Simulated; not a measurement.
# Zn8Si4O16, a composed functional: a self-consistent calculation at fixed positions

Program: an electronic-structure code (development build), plane waves with its own PAW datasets. The cell is disordered. It was generated, and needn't be a real material.

## Input

Lengths are in Å, energies in eV and positions fractional. Keys for the starting density, mixing and convergence are left out.

```yaml
crystal:
  lattice:
    - [6.655353, 1.377242, -0.122124]
    - [-0.035169, 7.865798, -0.215404]
    - [0.080956, 0.589163, 6.089396]
  atoms:
    - { symbol: Zn, position: [0.679262, 0.574176, 0.676151] }
    - { symbol: Zn, position: [0.215118, 0.366688, 0.402101] }
    - { symbol: Zn, position: [0.873184, 0.250791, 0.361558] }
    - { symbol: Zn, position: [0.186865, 0.577988, 0.929337] }
    - { symbol: Zn, position: [0.106246, 0.256043, 0.002816] }
    - { symbol: Zn, position: [0.876102, 0.954178, 0.166274] }
    - { symbol: Zn, position: [0.224027, 0.70891, 0.382712] }
    - { symbol: Zn, position: [0.834119, 0.07943, 0.747684] }
    - { symbol: Si, position: [0.62259, 0.308255, 0.029595] }
    - { symbol: Si, position: [0.419602, 0.09096, 0.227993] }
    - { symbol: Si, position: [0.580371, 0.772053, 0.2829] }
    - { symbol: Si, position: [0.443688, 0.118519, 0.813289] }
    - { symbol: O, position: [0.186901, 0.928786, 0.99216] }
    - { symbol: O, position: [0.513047, 0.454584, 0.338574] }
    - { symbol: O, position: [0.173147, 0.83312, 0.716212] }
    - { symbol: O, position: [0.511625, 0.597401, 0.006364] }
    - { symbol: O, position: [0.58116, 0.180965, 0.495576] }
    - { symbol: O, position: [0.869395, 0.683295, 0.056121] }
    - { symbol: O, position: [0.012637, 0.441212, 0.698654] }
    - { symbol: O, position: [0.057162, 0.979828, 0.47224] }
    - { symbol: O, position: [0.934138, 0.600299, 0.362425] }
    - { symbol: O, position: [0.950823, 0.714819, 0.674662] }
    - { symbol: O, position: [0.447916, 0.397508, 0.658646] }
    - { symbol: O, position: [0.738573, 0.513643, 0.190049] }
    - { symbol: O, position: [0.439825, 0.827607, 0.871894] }
    - { symbol: O, position: [0.13547, 0.159562, 0.654867] }
    - { symbol: O, position: [0.763078, 0.885646, 0.510122] }
    - { symbol: O, position: [0.718078, 0.826747, 0.830008] }
kpoints:
  mp_grid: { grid: [3, 3, 3], shift: [0.0, 0.0, 0.0] }
magnetization:
  spin_polarized: false
scf:
  occupations: { method: fermi_dirac }
  lower_state_search: "off"
hamiltonian:
  pseudopotentials: { kind: paw }
  xc: { exchange: r2scan, correlation: pbe }
basis:
  ecutwfc: 500
```

## Result

- Free energy: -38195.5320 eV per cell, -1364.1261 eV per atom (its zero depends on the PAW datasets)
- Energy extrapolated to zero smearing: -38195.3441 eV per cell
- Valence electrons: 208
- k-points at the start of the run: 14
- Spin: not polarised

Electrons near each atom are the smooth valence density's integral over a sphere (radii in Å: Zn 1.40, Si 1.40, O 0.95). The spheres may overlap, only waves up to 11 Å⁻¹ are summed, and the values aren't ionic charges.

| Atom | Electrons |
|---|---|
| Zn 1 | 10.83 |
| Zn 2 | 11.09 |
| Zn 3 | 11.10 |
| Zn 4 | 10.90 |
| Zn 5 | 11.11 |
| Zn 6 | 11.06 |
| Zn 7 | 10.90 |
| Zn 8 | 11.10 |
| Si 9 | 3.10 |
| Si 10 | 3.15 |
| Si 11 | 2.96 |
| Si 12 | 3.06 |
| O 13 | 5.40 |
| O 14 | 5.45 |
| O 15 | 5.35 |
| O 16 | 5.49 |
| O 17 | 5.51 |
| O 18 | 5.41 |
| O 19 | 5.45 |
| O 20 | 5.44 |
| O 21 | 5.42 |
| O 22 | 5.35 |
| O 23 | 5.47 |
| O 24 | 5.46 |
| O 25 | 5.37 |
| O 26 | 5.46 |
| O 27 | 5.44 |
| O 28 | 5.41 |

Long-wave Fourier components of the smooth valence density, as the integral over the cell of the density times exp(-iG·r), in electrons:

| h k l | d, Å | Re | Im |
|---|---|---|---|
| 0 1 0 | 7.694 | -10.9 | 7.31 |
| 1 0 0 | 6.662 | 28.9 | 5.15 |
| 0 0 1 | 6.104 | -9.04 | 7.41 |
| 1 1 0 | 5.617 | 10.5 | 7.32 |
| 0 1 1 | 4.947 | -4.18 | 18.3 |
| 0 1 -1 | 4.632 | 11.4 | 6.17 |
| 1 -1 0 | 4.605 | 18.4 | 12.9 |
| 1 0 1 | 4.503 | -1.25 | -8.87 |
| 1 0 -1 | 4.498 | -1.68 | -2.08 |
| 1 1 1 | 4.240 | -3.70 | -17.1 |
| 1 1 -1 | 4.034 | -9.43 | -5.32 |
| 0 2 0 | 3.847 | -1.30 | -5.32 |
| 1 -1 -1 | 3.748 | 3.38 | 4.69 |
| 1 2 0 | 3.660 | 6.61 | 10.3 |

This state isn't known to be the ground state.
